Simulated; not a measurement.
# Ge2KZn2, a composed functional: a self-consistent calculation at fixed positions

Program: an electronic-structure code (development build), plane waves with its own PAW datasets. The cell is a known structure type with other elements put in, at an estimated volume. It was generated, and needn't be a real material.

## Input

Lengths are in Å, energies in eV and positions fractional. Keys for the starting density, mixing and convergence are left out.

```yaml
crystal:
  lattice:
    - [0.0, 4.31703, 0.0]
    - [4.31703, 0.0, 0.0]
    - [2.158515, 2.158515, -5.562918]
  atoms:
    - { symbol: Ge, position: [0.386, 0.386, 0.228] }
    - { symbol: Ge, position: [0.614, 0.614, 0.772] }
    - { symbol: K, position: [0.0, 0.0, 0.0] }
    - { symbol: Zn, position: [0.75, 0.25, 0.5] }
    - { symbol: Zn, position: [0.25, 0.75, 0.5] }
kpoints:
  mp_grid: { grid: [3, 3, 2], shift: [0, 0, 0] }
magnetization:
  spin_polarized: false
scf:
  occupations: { method: fermi_dirac, width: 0.0332 }
hamiltonian:
  pseudopotentials: { kind: paw }
  xc: { exchange: pbe, correlation: pbe, exx: { coeff: 0.366 } }
basis:
  ecutwfc: 420
```

## Result

The hybrid ran on the mesh above. Its free energy and density were then corrected to a 5×5×3 mesh, by adding the change that a PBE run showed between the two meshes.

- Free energy: -16770.3621 eV per cell, -3354.0724 eV per atom (its zero depends on the PAW datasets)
- Valence electrons: 61
- k-points at the start of the run: 8
- Spin: not polarised

Electrons near each atom are the smooth valence density's integral over a sphere (radii in Å: Ge 1.40, K 1.40, Zn 1.40). The spheres may overlap, only waves up to 11 Å⁻¹ are summed, and the values aren't ionic charges.

| Atom | Electrons |
|---|---|
| Ge 1 | 12.97 |
| Ge 2 | 12.97 |
| K 3 | 7.90 |
| Zn 4 | 11.18 |
| Zn 5 | 11.18 |

Long-wave Fourier components of the smooth valence density, as its integral over the cell times exp(-iG·r), in electrons:

| h k l | d, Å | Re | Im |
|---|---|---|---|
| 0 0 1 | 5.563 | -10.5 | 0.00 |
| 0 1 0 | 4.025 | -10.6 | 0.00 |
| 0 1 1 | 4.025 | -10.6 | 0.00 |
| 1 0 0 | 4.025 | -10.6 | 0.00 |
| 1 0 1 | 4.025 | -10.6 | 0.00 |
| 1 1 1 | 3.053 | 7.53 | 0.00 |
| 1 -1 0 | 3.053 | 7.53 | 0.00 |
| 0 1 2 | 2.813 | 15.0 | 0.00 |
| 0 1 -1 | 2.813 | 15.0 | 0.00 |
| 1 0 2 | 2.813 | 15.0 | 0.00 |
| 1 0 -1 | 2.813 | 15.0 | 0.00 |
| 0 0 2 | 2.781 | 2.95 | 0.00 |
| 1 1 0 | 2.676 | 22.8 | 0.00 |
| 1 1 2 | 2.676 | 22.8 | 0.00 |

This state isn't known to be the ground state.
